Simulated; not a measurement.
# GeEuP2O8, PBE: a self-consistent calculation at fixed positions

Program: an electronic-structure code (development build), plane waves with its own PAW datasets. The cell is a known structure type with other elements put in, then strained and with its atoms displaced. It was generated, and needn't be a real material.

## Input

Lengths are in Å, energies in eV and positions fractional. Keys for the starting density, mixing and convergence are left out.

```yaml
crystal:
  lattice:
    - [3.880635, 2.519937, -0.047517]
    - [3.936107, -2.605999, 0.055214]
    - [0.510697, 0.142917, -7.47113]
  atoms:
    - { symbol: Ge, position: [0.003035, 0.002962, 0.001133] }
    - { symbol: Eu, position: [0.995711, 0.004011, 0.50417] }
    - { symbol: P, position: [0.361923, 0.369893, 0.78952] }
    - { symbol: P, position: [0.632569, 0.642712, 0.202663] }
    - { symbol: O, position: [0.230839, 0.228618, 0.960914] }
    - { symbol: O, position: [0.766674, 0.769008, 0.046935] }
    - { symbol: O, position: [0.314296, 0.310515, 0.601855] }
    - { symbol: O, position: [0.690714, 0.686657, 0.400966] }
    - { symbol: O, position: [0.725766, 0.239447, 0.811888] }
    - { symbol: O, position: [0.773405, 0.266797, 0.184453] }
    - { symbol: O, position: [0.276183, 0.772601, 0.185652] }
    - { symbol: O, position: [0.242677, 0.715991, 0.813113] }
kpoints:
  mp_grid: { grid: [4, 4, 3], shift: [0.5, 0.5, 0.0] }
magnetization:
  spin_polarized: false
scf:
  occupations: { method: fermi_dirac }
  lower_state_search: "off"
hamiltonian:
  pseudopotentials: { kind: paw }
  xc: pbe
basis:
  ecutwfc: 420
```

## Result

- Free energy: -19112.1315 eV per cell, -1592.6776 eV per atom (its zero depends on the PAW datasets)
- Energy extrapolated to zero smearing: -19111.7435 eV per cell
- Valence electrons: 89
- k-points at the start of the run: 24
- Spin: not polarised

Electrons near each atom are the smooth valence density's integral over a sphere (radii in Å: Ge 1.40, Eu 1.40, P 1.39, O 0.95). The spheres may overlap, only waves up to 11 Å⁻¹ are summed, and the values aren't ionic charges.

| Atom | Electrons |
|---|---|
| Ge 1 | 14.50 |
| Eu 2 | 14.68 |
| P 3 | 9.68 |
| P 4 | 9.49 |
| O 5 | 5.92 |
| O 6 | 6.00 |
| O 7 | 5.91 |
| O 8 | 5.83 |
| O 9 | 5.91 |
| O 10 | 5.88 |
| O 11 | 5.96 |
| O 12 | 5.97 |

Long-wave Fourier components of the smooth valence density, as its integral over the cell times exp(-iG·r), in electrons:

| h k l | d, Å | Re | Im |
|---|---|---|---|
| 0 0 1 | 7.467 | 10.7 | 0.22 |
| 0 1 0 | 4.330 | 16.7 | -0.57 |
| 1 0 0 | 4.234 | 16.3 | 0.12 |
| 1 1 0 | 3.899 | 24.2 | -0.87 |
| 1 0 1 | 3.799 | 13.7 | -0.89 |
| 0 1 1 | 3.752 | 13.9 | -0.70 |
| 0 1 -1 | 3.739 | -9.22 | 0.82 |
| 0 0 2 | 3.734 | 15.7 | -1.63 |
| 1 0 -1 | 3.577 | -8.80 | -0.33 |
| 1 1 1 | 3.557 | -9.19 | -0.16 |
| 1 1 -1 | 3.364 | 14.4 | -1.49 |
| 1 0 2 | 2.903 | 18.4 | -0.53 |
| 0 1 2 | 2.833 | 17.8 | -1.62 |
| 0 1 -2 | 2.822 | 22.5 | 0.79 |

This state isn't known to be the ground state.
